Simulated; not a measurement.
# B2, r2SCAN: a self-consistent calculation at fixed positions

Program: an electronic-structure code (development build), plane waves with its own PAW datasets. The system is an isolated atom, molecule or cluster in a periodic box.

## Input

Lengths are in Å, energies in eV and positions fractional. Keys for the starting density, mixing and convergence are left out.

```yaml
crystal:
  lattice:
    - [9.906356, 0.0, 0.0]
    - [0.0, 12.027209, 0.0]
    - [0.0, 0.0, 12.271585]
  atoms:
    - { symbol: B, position: [0.601867, 0.466566, 0.507733] }
    - { symbol: B, position: [0.608184, 0.47562, 0.385137] }
kpoints:
  mp_grid: { grid: [1, 1, 1], shift: [0.0, 0.0, 0.0] }
magnetization:
  spin_polarized: false
scf:
  occupations: { method: fermi_dirac }
  lower_state_search: "off"
hamiltonian:
  pseudopotentials: { kind: paw }
  xc: r2scan
basis:
  ecutwfc: 500
```

## Result

- Free energy: -302.6869 eV per cell, -151.3435 eV per atom (its zero depends on the PAW datasets)
- Energy extrapolated to zero smearing: -302.5458 eV per cell
- Valence electrons: 6
- k-points at the start of the run: 1
- Spin: not polarised

Electrons near each atom are the smooth valence density's integral over a sphere (radii in Å: B 1.15). The spheres may overlap, only waves up to 11 Å⁻¹ are summed, and the values aren't ionic charges.

| Atom | Electrons |
|---|---|
| B 1 | 2.44 |
| B 2 | 2.44 |

Long-wave Fourier components of the smooth valence density, as its integral over the cell times exp(-iG·r), in electrons:

| h k l | d, Å | Re | Im |
|---|---|---|---|
| 0 0 1 | 12.272 | -4.97 | -1.74 |
| 0 1 0 | 12.027 | -5.55 | -1.02 |
| 1 0 0 | 9.906 | -4.33 | 3.36 |
| 0 1 1 | 8.590 | 4.35 | 2.48 |
| 0 1 -1 | 8.590 | 4.84 | -0.76 |
| 1 0 1 | 7.708 | 4.60 | -1.54 |
| 1 0 -1 | 7.708 | 2.60 | -4.02 |
| 1 1 0 | 7.646 | 4.58 | -2.38 |
| 1 -1 0 | 7.646 | 3.44 | -3.85 |
| 1 1 1 | 6.490 | -4.58 | 0.65 |
| 1 1 -1 | 6.490 | -3.06 | 3.24 |
| 1 -1 1 | 6.490 | -3.97 | 2.19 |
| 1 -1 -1 | 6.490 | -1.74 | 4.21 |
| 0 0 2 | 6.136 | 2.74 | 2.18 |

This state isn't known to be the ground state.
